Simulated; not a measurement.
# Bi2I2, a composed functional: a self-consistent calculation at fixed positions

Program: an electronic-structure code (development build), plane waves with its own PAW datasets. The cell is a known structure type with other elements put in, at an estimated volume. It was generated, and needn't be a real material.

## Input

Lengths are in Å, energies in eV and positions fractional. Keys for the starting density, mixing and convergence are left out.

```yaml
crystal:
  lattice:
    - [4.61998, 0.0, 0.0]
    - [2.30999, -6.53065, 0.0]
    - [0.0, 0.0, -5.297307]
  atoms:
    - { symbol: Bi, position: [0.392, 0.216, 0.75] }
    - { symbol: Bi, position: [0.608, 0.784, 0.25] }
    - { symbol: I, position: [0.133, 0.734, 0.75] }
    - { symbol: I, position: [0.867, 0.266, 0.25] }
kpoints:
  mp_grid: { grid: [4, 3, 4], shift: [0.5, 0.5, 0.0] }
magnetization:
  spin_polarized: false
scf:
  occupations: { method: gaussian, width: 0.1132 }
  lower_state_search: "off"
hamiltonian:
  pseudopotentials: { kind: paw }
  xc: { exchange: slater, correlation: lda }
basis:
  ecutwfc: 420
```

## Result

- Free energy: -38882.2982 eV per cell, -9720.5745 eV per atom (its zero depends on the PAW datasets)
- Energy extrapolated to zero smearing: -38882.2889 eV per cell
- Valence electrons: 64
- k-points at the start of the run: 18
- Spin: not polarised

Electrons near each atom are the smooth valence density's integral over a sphere (radii in Å: Bi 1.40, I 1.40). The spheres may overlap, only waves up to 11 Å⁻¹ are summed, and the values aren't ionic charges.

| Atom | Electrons |
|---|---|
| Bi 1 | 12.61 |
| Bi 2 | 12.61 |
| I 3 | 14.97 |
| I 4 | 14.97 |

Long-wave Fourier components of the smooth valence density, as the integral over the cell of the density times exp(-iG·r), in electrons:

| h k l | d, Å | Re | Im |
|---|---|---|---|
| 0 1 0 | 6.531 | 2.41 | 0.00 |
| 1 0 0 | 4.356 | 0.77 | 0.00 |
| 1 1 0 | 4.356 | 0.77 | 0.00 |
| 0 1 1 | 4.114 | -5.00 | 0.00 |
| 0 1 -1 | 4.114 | 5.00 | 0.00 |
| 1 0 1 | 3.364 | 27.4 | 0.00 |
| 1 0 -1 | 3.364 | -27.4 | 0.00 |
| 1 1 1 | 3.364 | -27.4 | 0.00 |
| 1 1 -1 | 3.364 | 27.4 | 0.00 |
| 0 2 0 | 3.265 | -36.6 | 0.00 |
| 1 2 0 | 3.168 | -9.58 | 0.00 |
| 1 -1 0 | 3.168 | -9.58 | 0.00 |
| 0 2 1 | 2.780 | 9.69 | 0.00 |
| 0 2 -1 | 2.780 | -9.69 | 0.00 |

This state isn't known to be the ground state.
